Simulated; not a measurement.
# Mg4Ge2O8, r2SCAN: a self-consistent calculation at fixed positions

Program: an electronic-structure code (development build), plane waves with its own PAW datasets. The cell is a slab in vacuum. It was generated, and needn't be a real material.

## Input

Lengths are in Å, energies in eV and positions fractional. Keys for the starting density, mixing and convergence are left out.

```yaml
crystal:
  lattice:
    - [5.770251, 0.0, 0.0]
    - [2.887813, -4.991388, 0.0]
    - [0.0, 0.0, 20.59611341]
  atoms:
    - { symbol: Mg, position: [0.040455, 0.045213, 0.41269922] }
    - { symbol: Mg, position: [0.203546, 0.22258, 0.52778869] }
    - { symbol: Mg, position: [0.536542, 0.040471, 0.41548214] }
    - { symbol: Mg, position: [0.046787, 0.531045, 0.4142723] }
    - { symbol: Ge, position: [0.878745, 0.869978, 0.55755621] }
    - { symbol: Ge, position: [0.547181, 0.534219, 0.49732983] }
    - { symbol: O, position: [0.542808, 0.042299, 0.58530574] }
    - { symbol: O, position: [0.36174, 0.874983, 0.4697133] }
    - { symbol: O, position: [0.042302, 0.0403, 0.58539351] }
    - { symbol: O, position: [0.538134, 0.539371, 0.58730078] }
    - { symbol: O, position: [0.030151, 0.550007, 0.58373537] }
    - { symbol: O, position: [0.883437, 0.37214, 0.47283514] }
    - { symbol: O, position: [0.878652, 0.870486, 0.47280071] }
    - { symbol: O, position: [0.376403, 0.362836, 0.47107168] }
kpoints:
  mp_grid: { grid: [4, 4, 1], shift: [0.0, 0.0, 0.0] }
magnetization:
  spin_polarized: false
scf:
  occupations: { method: fermi_dirac }
  lower_state_search: "off"
hamiltonian:
  pseudopotentials: { kind: paw }
  xc: r2scan
efield:
  axis: 3
  dipole_correction: true
  amplitude: 0.246
basis:
  ecutwfc: 500
```

## Result

- Free energy: -20857.2308 eV per cell, -1489.8022 eV per atom (its zero depends on the PAW datasets)
- Energy extrapolated to zero smearing: -20857.0854 eV per cell
- Valence electrons: 116
- k-points at the start of the run: 10
- Spin: not polarised

Electrons near each atom are the smooth valence density's integral over a sphere (radii in Å: Mg 1.40, Ge 1.40, O 0.95). The spheres may overlap, only waves up to 11 Å⁻¹ are summed, and the values aren't ionic charges.

| Atom | Electrons |
|---|---|
| Mg 1 | 9.38 |
| Mg 2 | 9.98 |
| Mg 3 | 9.43 |
| Mg 4 | 9.40 |
| Ge 5 | 15.16 |
| Ge 6 | 14.48 |
| O 7 | 5.58 |
| O 8 | 5.83 |
| O 9 | 5.58 |
| O 10 | 5.35 |
| O 11 | 5.69 |
| O 12 | 5.88 |
| O 13 | 5.87 |
| O 14 | 5.87 |

Long-wave Fourier components of the smooth valence density, as the integral over the cell of the density times exp(-iG·r), in electrons:

| h k l | d, Å | Re | Im |
|---|---|---|---|
| 0 0 1 | 20.596 | -106 | -0.71 |
| 0 0 2 | 10.298 | 78.8 | 0.89 |
| 0 0 3 | 6.865 | -43.7 | -0.77 |
| 0 0 4 | 5.149 | 10.5 | 1.00 |
| 1 1 0 | 4.997 | -5.40 | 5.93 |
| 1 0 0 | 4.995 | 8.56 | 0.31 |
| 0 1 0 | 4.991 | 6.48 | -0.30 |
| 1 1 1 | 4.856 | 2.42 | -2.29 |
| 1 1 -1 | 4.856 | 6.11 | -7.22 |
| 1 0 1 | 4.854 | -9.91 | -1.02 |
| 1 0 -1 | 4.854 | -3.62 | 0.42 |
| 0 1 1 | 4.851 | -7.84 | -0.61 |
| 0 1 -1 | 4.851 | -1.64 | 1.25 |
| 1 1 2 | 4.496 | 2.36 | -2.20 |

This state isn't known to be the ground state.
